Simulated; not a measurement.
# Ca3Pt5, HSE06: a self-consistent calculation at fixed positions

Program: an electronic-structure code (development build), plane waves with its own PAW datasets. The cell is a known structure type with other elements put in, then strained and with its atoms displaced. It was generated, and needn't be a real material.

## Input

Lengths are in Å, energies in eV and positions fractional. Keys for the starting density, mixing and convergence are left out.

```yaml
crystal:
  lattice:
    - [3.496467, -0.01091, -0.006107]
    - [-0.01091, 3.677106, -0.1011]
    - [-0.021403, -0.354332, 12.731207]
  atoms:
    - { symbol: Ca, position: [0.524155, 0.515105, 0.138728] }
    - { symbol: Ca, position: [0.475644, 0.45284, 0.869279] }
    - { symbol: Pt, position: [0.977266, 0.972487, 0.245434] }
    - { symbol: Pt, position: [0.012071, 0.966451, 0.74167] }
    - { symbol: Pt, position: [0.957356, 0.012885, 0.00328] }
    - { symbol: Pt, position: [0.45874, 0.514888, 0.361095] }
    - { symbol: Pt, position: [0.488649, 0.456567, 0.629429] }
    - { symbol: Ca, position: [0.001683, 0.9623, 0.489357] }
kpoints:
  mp_grid: { grid: [3, 3, 1], shift: [0, 0, 0] }
magnetization:
  spin_polarized: false
scf:
  occupations: { method: fermi_dirac, width: 0.0606 }
hamiltonian:
  pseudopotentials: { kind: paw }
  xc: hse06
basis:
  ecutwfc: 420
```

## Result

The hybrid ran on the mesh above. Its free energy and density were then corrected to a 5×5×2 mesh, by adding the change that a PBE run showed between the two meshes.

- Free energy: -68082.4634 eV per cell, -8510.3079 eV per atom (its zero depends on the PAW datasets)
- Valence electrons: 120
- k-points at the start of the run: 5
- Spin: not polarised

Electrons near each atom are the smooth valence density's integral over a sphere (radii in Å: Ca 1.40, Pt 1.40). The spheres may overlap, only waves up to 11 Å⁻¹ are summed, and the values aren't ionic charges.

| Atom | Electrons |
|---|---|
| Ca 1 | 8.68 |
| Ca 2 | 8.54 |
| Pt 3 | 16.96 |
| Pt 4 | 16.87 |
| Pt 5 | 16.94 |
| Pt 6 | 16.91 |
| Pt 7 | 16.84 |
| Ca 8 | 8.53 |

Long-wave Fourier components of the smooth valence density, as its integral over the cell times exp(-iG·r), in electrons:

| h k l | d, Å | Re | Im |
|---|---|---|---|
| 0 0 1 | 12.717 | -3.05 | -2.03 |
| 0 0 2 | 6.358 | -13.3 | -2.26 |
| 0 0 3 | 4.239 | 18.7 | 0.73 |
| 0 1 0 | 3.673 | 6.48 | 1.85 |
| 0 1 -1 | 3.582 | 9.32 | -2.37 |
| 1 0 0 | 3.496 | 6.07 | -0.01 |
| 0 1 1 | 3.478 | 18.7 | -1.46 |
| 1 0 -1 | 3.374 | 10.6 | 6.10 |
| 1 0 1 | 3.368 | 15.3 | 5.78 |
| 0 1 -2 | 3.259 | 0.43 | -2.42 |
| 0 0 4 | 3.179 | 6.19 | 2.80 |
| 0 1 2 | 3.107 | -3.04 | -5.41 |
| 1 0 -2 | 3.068 | -5.70 | 3.65 |
| 1 0 2 | 3.059 | 2.09 | 1.57 |

This state isn't known to be the ground state.
